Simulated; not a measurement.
# Ru2F6, PBE with spin-orbit coupling: a self-consistent calculation at fixed positions

Program: an electronic-structure code (development build), plane waves with its own PAW datasets. The cell is strained, with displaced atoms. It was generated, and needn't be a real material.

## Input

Lengths are in Å, energies in eV and positions fractional. Keys for the starting density, mixing and convergence are left out.

```yaml
crystal:
  lattice:
    - [0.00148, -2.73324, 4.014065]
    - [2.227727, -1.569578, -4.005749]
    - [3.068626, 1.57491, 4.011329]
  atoms:
    - { symbol: Ru, position: [0.983762, 0.988935, 0.00348], spin: 2, spin_axis: [0.58004, 0.2977, 0.75824] }
    - { symbol: Ru, position: [0.512818, 0.498554, 0.495857], spin: 2, spin_axis: [0.58004, 0.2977, 0.75824] }
    - { symbol: F, position: [0.411076, 0.907429, 0.753976] }
    - { symbol: F, position: [0.104592, 0.243999, 0.741863] }
    - { symbol: F, position: [0.755204, 0.588164, 0.745868] }
    - { symbol: F, position: [0.597303, 0.105603, 0.255794] }
    - { symbol: F, position: [0.877482, 0.748452, 0.250034] }
    - { symbol: F, position: [0.263285, 0.415519, 0.2457] }
kpoints:
  mp_grid: { grid: [5, 5, 4], shift: [0.0, 0.5, 0.5] }
magnetization:
  noncollinear: true
  spin_orbit: true
scf:
  occupations: { method: fermi_dirac }
hamiltonian:
  pseudopotentials: { kind: paw_fr }
  xc: pbe
basis:
  ecutwfc: 420
```

## Result

- Free energy: -16605.8822 eV per cell, -2075.7353 eV per atom (its zero depends on the PAW datasets)
- Energy extrapolated to zero smearing: -16605.8087 eV per cell
- Valence electrons: 74
- k-points at the start of the run: 100
- Spin: spinor wavefunctions
- Total spin moment of the cell: about (1.6, 0.5, 0.5) μB

Electrons near each atom are the smooth valence density's integral over a sphere (radii in Å: Ru 1.40, F 0.96). The spheres may overlap, only waves up to 11 Å⁻¹ are summed, and the values aren't ionic charges. The spin moments are the program's own, under a smooth weight round each atom that overlaps its neighbours', so an atom can show some of a neighbour's spin and they needn't add up to the total.

| Atom | Electrons | Spin moment (x, y, z), μB |
|---|---|---|
| Ru 1 | 15.79 | 0.55, 0.15, 0.17 |
| Ru 2 | 15.99 | 0.60, 0.16, 0.19 |
| F 3 | 6.74 | 0.10, 0.03, 0.03 |
| F 4 | 6.77 | 0.12, 0.03, 0.04 |
| F 5 | 6.79 | 0.12, 0.03, 0.04 |
| F 6 | 6.82 | 0.14, 0.04, 0.04 |
| F 7 | 6.85 | 0.17, 0.04, 0.05 |
| F 8 | 6.74 | 0.09, 0.03, 0.03 |

Long-wave Fourier components of the smooth valence density, as its integral over the cell times exp(-iG·r), in electrons:

| h k l | d, Å | Re | Im |
|---|---|---|---|
| 0 0 1 | 4.490 | -0.37 | -0.56 |
| 1 -1 1 | 4.010 | 0.65 | 0.10 |
| 1 0 0 | 4.010 | -1.29 | 2.87 |
| 0 1 0 | 4.007 | -0.40 | 0.40 |
| 1 0 1 | 3.569 | 23.7 | 0.88 |
| 1 -1 0 | 3.567 | 23.9 | -0.80 |
| 0 1 -1 | 3.555 | 22.6 | 0.49 |
| 0 1 1 | 2.630 | 15.8 | 1.55 |
| 1 -1 2 | 2.627 | 15.2 | -1.46 |
| 1 0 -1 | 2.626 | 14.4 | -0.93 |
| 2 -1 1 | 2.428 | 3.53 | 0.22 |
| 1 1 0 | 2.423 | 1.13 | 0.83 |
| 1 -2 1 | 2.422 | -0.85 | -1.34 |
| 1 0 2 | 2.270 | 0.56 | -0.80 |

This state isn't known to be the ground state.
